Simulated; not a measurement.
# Ba2CoBrO2, revPBE0: a self-consistent calculation at fixed positions

Program: an electronic-structure code (development build), plane waves with its own PAW datasets. The cell is a known structure type with other elements put in, at an estimated volume. It was generated, and needn't be a real material.

## Input

Lengths are in Å, energies in eV and positions fractional. Keys for the starting density, mixing and convergence are left out.

```yaml
crystal:
  lattice:
    - [4.326211, 0.0, 0.0]
    - [-2.163105, 1.248871, 9.909215]
    - [2.163105, -3.746614, 0.0]
  atoms:
    - { symbol: Ba, position: [0.7475, 0.2425, 0.7475] }
    - { symbol: Ba, position: [0.2525, 0.7575, 0.2525] }
    - { symbol: Co, position: [0.5, 0.5, 0.5], spin: 3.0 }
    - { symbol: Br, position: [0.0, 0.0, 0.0] }
    - { symbol: O, position: [0.439, 0.317, 0.439] }
    - { symbol: O, position: [0.561, 0.683, 0.561] }
kpoints:
  mp_grid: { grid: [3, 1, 3], shift: [0, 0, 0] }
magnetization:
  spin_polarized: true
scf:
  occupations: { method: cold, width: 0.0131 }
hamiltonian:
  pseudopotentials: { kind: paw }
  xc: revpbe0
total_charge: 2
basis:
  ecutwfc: 420
```

## Result

The hybrid ran on the mesh above. Its free energy and density were then corrected to a 5×2×5 mesh, by adding the change that a revPBE run showed between the two meshes.

- Free energy: -20987.8790 eV per cell, -3497.9798 eV per atom (its zero depends on the PAW datasets)
- Valence electrons: 54
- Spin: collinear
- Total spin moment of the cell: about 4.2 μB

Electrons near each atom are the smooth valence density's integral over a sphere (radii in Å: Ba 1.40, Co 1.39, Br 1.40, O 0.95). The spheres may overlap, only waves up to 11 Å⁻¹ are summed, and the values aren't ionic charges. The spin moments are the program's own, from other spheres that don't overlap.

| Atom | Electrons | Spin moment, μB |
|---|---|---|
| Ba 1 | 7.28 | 0.01 |
| Ba 2 | 7.28 | 0.01 |
| Co 3 | 16.54 | 2.63 |
| Br 4 | 5.91 | 0.32 |
| O 5 | 5.62 | 0.31 |
| O 6 | 5.62 | 0.31 |

Long-wave Fourier components of the smooth valence density, as its integral over the cell times exp(-iG·r), in electrons:

| h k l | d, Å | Re | Im |
|---|---|---|---|
| 0 1 0 | 9.909 | -13.6 | 0.00 |
| 0 2 0 | 4.955 | -0.39 | 0.00 |
| 1 0 0 | 3.717 | -19.2 | 0.00 |
| 1 -1 1 | 3.717 | -19.2 | 0.00 |
| 0 0 1 | 3.717 | -19.1 | 0.00 |
| 1 -1 0 | 3.633 | 15.3 | 0.00 |
| 1 0 1 | 3.633 | 15.2 | 0.00 |
| 0 1 -1 | 3.633 | 15.3 | 0.00 |
| 1 1 0 | 3.345 | 25.1 | 0.00 |
| 0 1 1 | 3.345 | 25.1 | 0.00 |
| 1 -2 1 | 3.345 | 25.0 | 0.00 |
| 0 3 0 | 3.303 | -1.21 | 0.00 |
| 1 -2 0 | 3.170 | -6.87 | 0.00 |
| 1 1 1 | 3.170 | -6.95 | 0.00 |

This state isn't known to be the ground state. A hybrid can settle in a wrong state on a partly filled d or f shell, so these values are doubtful.
